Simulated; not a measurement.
# KCr2Se2, RPBE with spin-orbit coupling: a self-consistent calculation at fixed positions

Program: an electronic-structure code (development build), plane waves with its own PAW datasets. The cell is a known structure type with other elements put in, at an estimated volume. It was generated, and needn't be a real material.

## Input

Lengths are in Å, energies in eV and positions fractional. Keys for the starting density, mixing and convergence are left out.

```yaml
crystal:
  lattice:
    - [-2.852459, 2.866585, 0.0]
    - [2.852459, 0.0, 6.882931]
    - [2.852459, 2.866585, 0.0]
  atoms:
    - { symbol: K, position: [0.5, 0.0, 0.5] }
    - { symbol: Cr, position: [0.25, 0.5, 0.25], spin: 3, spin_axis: [0.70536, 0.70885, 0.0] }
    - { symbol: Cr, position: [0.75, 0.5, 0.75], spin: 3, spin_axis: [0.70536, 0.70885, 0.0] }
    - { symbol: Se, position: [0.1428, 0.2856, 0.8572] }
    - { symbol: Se, position: [0.8572, 0.7144, 0.1428] }
kpoints:
  mp_grid: { grid: [5, 3, 5], shift: [0.5, 0.0, 0.5] }
magnetization:
  noncollinear: true
  spin_orbit: true
scf:
  occupations: { method: fermi_dirac }
hamiltonian:
  pseudopotentials: { kind: paw_fr }
  xc: rpbe
basis:
  ecutwfc: 420
```

## Result

- Free energy: -19259.4555 eV per cell, -3851.8911 eV per atom (its zero depends on the PAW datasets)
- Energy extrapolated to zero smearing: -19259.3816 eV per cell
- Valence electrons: 69
- k-points at the start of the run: 38
- Spin: spinor wavefunctions
- Total spin moment of the cell: about (3.4, 3.4, 0.0) μB

Electrons near each atom are the smooth valence density's integral over a sphere (radii in Å: K 1.40, Cr 1.40, Se 1.40). The spheres may overlap, only waves up to 11 Å⁻¹ are summed, and the values aren't ionic charges. The spin moments are the program's own, under a smooth weight round each atom that overlaps its neighbours', so an atom can show some of a neighbour's spin and they needn't add up to the total.

| Atom | Electrons | Spin moment (x, y, z), μB |
|---|---|---|
| K 1 | 7.83 | 0.00, 0.00, 0.00 |
| Cr 2 | 13.34 | 1.49, 1.50, 0.00 |
| Cr 3 | 13.34 | 1.49, 1.50, 0.00 |
| Se 4 | 15.21 | 0.00, 0.00, 0.00 |
| Se 5 | 15.21 | 0.00, 0.00, 0.00 |

Long-wave Fourier components of the smooth valence density, as its integral over the cell times exp(-iG·r), in electrons:

| h k l | d, Å | Re | Im |
|---|---|---|---|
| 0 1 0 | 6.883 | -24.5 | 0.00 |
| 0 0 1 | 3.880 | 9.52 | 0.00 |
| 0 1 1 | 3.880 | 9.52 | 0.00 |
| 1 0 0 | 3.880 | 9.52 | 0.00 |
| 1 -1 0 | 3.880 | 9.52 | 0.00 |
| 0 2 0 | 3.442 | 4.68 | 0.00 |
| 0 1 -1 | 3.034 | -24.8 | 0.00 |
| 0 2 1 | 3.034 | -24.8 | 0.00 |
| 1 1 0 | 3.034 | -24.8 | 0.00 |
| 1 -2 0 | 3.034 | -24.8 | 0.00 |
| 1 0 1 | 2.867 | 7.87 | 0.00 |
| 1 -1 -1 | 2.853 | 7.84 | 0.00 |
| 1 -1 1 | 2.646 | 17.2 | 0.00 |
| 1 1 1 | 2.646 | 17.2 | 0.00 |

This state isn't known to be the ground state.
